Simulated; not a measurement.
# Li6Pr2O7Be4Te, PBE: a self-consistent calculation at fixed positions

Program: an electronic-structure code (development build), plane waves with its own PAW datasets. The cell is a stack of two films. It was generated, and needn't be a real material.

## Input

Lengths are in Å, energies in eV and positions fractional. Keys for the starting density, mixing and convergence are left out.

```yaml
crystal:
  lattice:
    - [5.134132, -0.023265, 0.018517]
    - [2.546918, 4.37847, 0.013974]
    - [0.045856, 0.013483, 12.530927]
  atoms:
    - { symbol: Li, position: [0.485382, 0.18925, 0.239842] }
    - { symbol: Li, position: [0.817764, 0.524765, 0.515179] }
    - { symbol: Li, position: [0.823774, 0.527307, 0.104382] }
    - { symbol: Li, position: [0.142402, 0.856859, 0.377887] }
    - { symbol: Li, position: [0.480534, 0.203914, 0.039067] }
    - { symbol: Li, position: [0.815253, 0.530155, 0.312878] }
    - { symbol: Pr, position: [0.154898, 0.857985, 0.171836] }
    - { symbol: Pr, position: [0.477422, 0.194867, 0.445418] }
    - { symbol: O, position: [0.359084, 0.496793, 0.795386] }
    - { symbol: O, position: [0.197785, 0.838819, 0.599251] }
    - { symbol: O, position: [0.36521, 0.991308, 0.794817] }
    - { symbol: O, position: [0.862501, 0.492871, 0.793381] }
    - { symbol: O, position: [0.709223, 0.317256, 0.601111] }
    - { symbol: O, position: [0.189749, 0.337287, 0.598867] }
    - { symbol: O, position: [0.87256, 0.983106, 0.790688] }
    - { symbol: Be, position: [0.207349, 0.328078, 0.743857] }
    - { symbol: Be, position: [0.691598, 0.333789, 0.749241] }
    - { symbol: Be, position: [0.369505, 0.484871, 0.939012] }
    - { symbol: Be, position: [0.193253, 0.816852, 0.745221] }
    - { symbol: Te, position: [0.694559, 0.82739, 0.89238] }
kpoints:
  mp_grid: { grid: [4, 4, 2], shift: [0.0, 0.5, 0.5] }
magnetization:
  spin_polarized: false
scf:
  occupations: { method: fermi_dirac }
  lower_state_search: "off"
hamiltonian:
  pseudopotentials: { kind: paw }
  xc: pbe
basis:
  ecutwfc: 420
```

## Result

- Free energy: -26416.0480 eV per cell, -1320.8024 eV per atom (its zero depends on the PAW datasets)
- Energy extrapolated to zero smearing: -26415.4826 eV per cell
- Valence electrons: 110
- k-points at the start of the run: 16
- Spin: not polarised

Electrons near each atom are the smooth valence density's integral over a sphere (radii in Å: Li 1.40, Pr 1.40, O 0.95, Be 1.31, Te 1.40). The spheres may overlap, only waves up to 11 Å⁻¹ are summed, and the values aren't ionic charges.

| Atom | Electrons |
|---|---|
| Li 1 | 2.86 |
| Li 2 | 3.53 |
| Li 3 | 2.66 |
| Li 4 | 2.77 |
| Li 5 | 3.18 |
| Li 6 | 2.73 |
| Pr 7 | 10.42 |
| Pr 8 | 10.42 |
| O 9 | 5.97 |
| O 10 | 5.33 |
| O 11 | 5.89 |
| O 12 | 5.90 |
| O 13 | 5.49 |
| O 14 | 5.51 |
| O 15 | 5.91 |
| Be 16 | 4.34 |
| Be 17 | 4.46 |
| Be 18 | 1.87 |
| Be 19 | 4.73 |
| Te 20 | 14.63 |

Long-wave Fourier components of the smooth valence density, as its integral over the cell times exp(-iG·r), in electrons:

| h k l | d, Å | Re | Im |
|---|---|---|---|
| 0 0 1 | 12.531 | -0.99 | 24.4 |
| 0 0 2 | 6.265 | -11.1 | 7.49 |
| 1 0 0 | 4.450 | -5.91 | 0.13 |
| 1 1 0 | 4.414 | -4.08 | 6.67 |
| 0 1 0 | 4.390 | 5.94 | 2.37 |
| 1 0 1 | 4.200 | -7.44 | 7.60 |
| 1 0 -1 | 4.186 | 7.70 | 10.9 |
| 0 0 3 | 4.177 | -25.0 | 1.79 |
| 1 1 1 | 4.173 | -5.97 | -7.97 |
| 1 1 -1 | 4.154 | -8.24 | 6.32 |
| 0 1 1 | 4.146 | 4.66 | 15.4 |
| 0 1 -1 | 4.140 | 6.67 | 21.0 |
| 1 0 2 | 3.637 | -23.1 | -7.30 |
| 1 1 2 | 3.621 | -14.8 | -14.8 |

This state isn't known to be the ground state.
